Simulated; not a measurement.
# Ca2O10RbTa3, a composed functional: a self-consistent calculation at fixed positions

Program: an electronic-structure code (development build), plane waves with its own PAW datasets. The cell matches entry 1522042 of the Crystallography Open Database, at 1.049 times its volume per atom.

## Input

Lengths are in Å, energies in eV and positions fractional. Keys for the starting density, mixing and convergence are left out.

```yaml
crystal:
  lattice:
    - [3.919453, 0.0, 0.0]
    - [0.0, 3.919453, 0.0]
    - [0.0, 0.0, 15.286406]
  atoms:
    - { symbol: Ca, position: [0.5, 0.5, 0.146] }
    - { symbol: Ca, position: [0.5, 0.5, 0.854] }
    - { symbol: O, position: [0.0, 0.0, 0.404] }
    - { symbol: O, position: [0.0, 0.0, 0.596] }
    - { symbol: O, position: [0.0, 0.5, 0.264] }
    - { symbol: O, position: [0.5, 0.0, 0.264] }
    - { symbol: O, position: [0.0, 0.5, 0.736] }
    - { symbol: O, position: [0.5, 0.0, 0.736] }
    - { symbol: O, position: [0.0, 0.5, 0.0] }
    - { symbol: O, position: [0.5, 0.0, 0.0] }
    - { symbol: O, position: [0.0, 0.0, 0.122] }
    - { symbol: O, position: [0.0, 0.0, 0.878] }
    - { symbol: Rb, position: [0.5, 0.5, 0.5] }
    - { symbol: Ta, position: [0.0, 0.0, 0.0] }
    - { symbol: Ta, position: [0.0, 0.0, 0.2835] }
    - { symbol: Ta, position: [0.0, 0.0, 0.7165] }
kpoints:
  mp_grid: { grid: [5, 5, 2], shift: [0.5, 0.5, 0.5] }
magnetization:
  spin_polarized: false
scf:
  occupations: { method: fermi_dirac }
  lower_state_search: "off"
hamiltonian:
  pseudopotentials: { kind: paw }
  xc: { exchange: r2scan, correlation: pbesol }
basis:
  ecutwfc: 500
```

## Result

- Free energy: -42527.6956 eV per cell, -2657.9810 eV per atom (its zero depends on the PAW datasets)
- Energy extrapolated to zero smearing: -42527.6956 eV per cell
- Valence electrons: 128
- k-points at the start of the run: 6
- Spin: not polarised

Electrons near each atom are the smooth valence density's integral over a sphere (radii in Å: Ca 1.40, O 0.95, Rb 1.40, Ta 1.40). The spheres may overlap, only waves up to 11 Å⁻¹ are summed, and the values aren't ionic charges.

| Atom | Electrons |
|---|---|
| Ca 1 | 8.26 |
| Ca 2 | 8.26 |
| O 3 | 5.70 |
| O 4 | 5.70 |
| O 5 | 5.85 |
| O 6 | 5.85 |
| O 7 | 5.85 |
| O 8 | 5.85 |
| O 9 | 5.88 |
| O 10 | 5.88 |
| O 11 | 5.82 |
| O 12 | 5.82 |
| Rb 13 | 7.45 |
| Ta 14 | 12.43 |
| Ta 15 | 11.89 |
| Ta 16 | 11.89 |

Long-wave Fourier components of the smooth valence density, as its integral over the cell times exp(-iG·r), in electrons:

| h k l | d, Å | Re | Im |
|---|---|---|---|
| 0 0 1 | 15.286 | 18.9 | 0.00 |
| 0 0 2 | 7.643 | -12.8 | 0.00 |
| 0 0 3 | 5.096 | 12.5 | 0.00 |
| 0 1 0 | 3.920 | 26.6 | 0.00 |
| 1 0 0 | 3.920 | 26.6 | 0.00 |
| 0 0 4 | 3.822 | 24.3 | 0.00 |
| 0 1 1 | 3.797 | 0.99 | 0.00 |
| 0 1 -1 | 3.797 | 0.99 | 0.00 |
| 1 0 1 | 3.797 | 0.99 | 0.00 |
| 1 0 -1 | 3.797 | 0.99 | 0.00 |
| 0 1 2 | 3.488 | -3.84 | 0.00 |
| 0 1 -2 | 3.488 | -3.84 | 0.00 |
| 1 0 2 | 3.488 | -3.84 | 0.00 |
| 1 0 -2 | 3.488 | -3.84 | 0.00 |

This state isn't known to be the ground state.
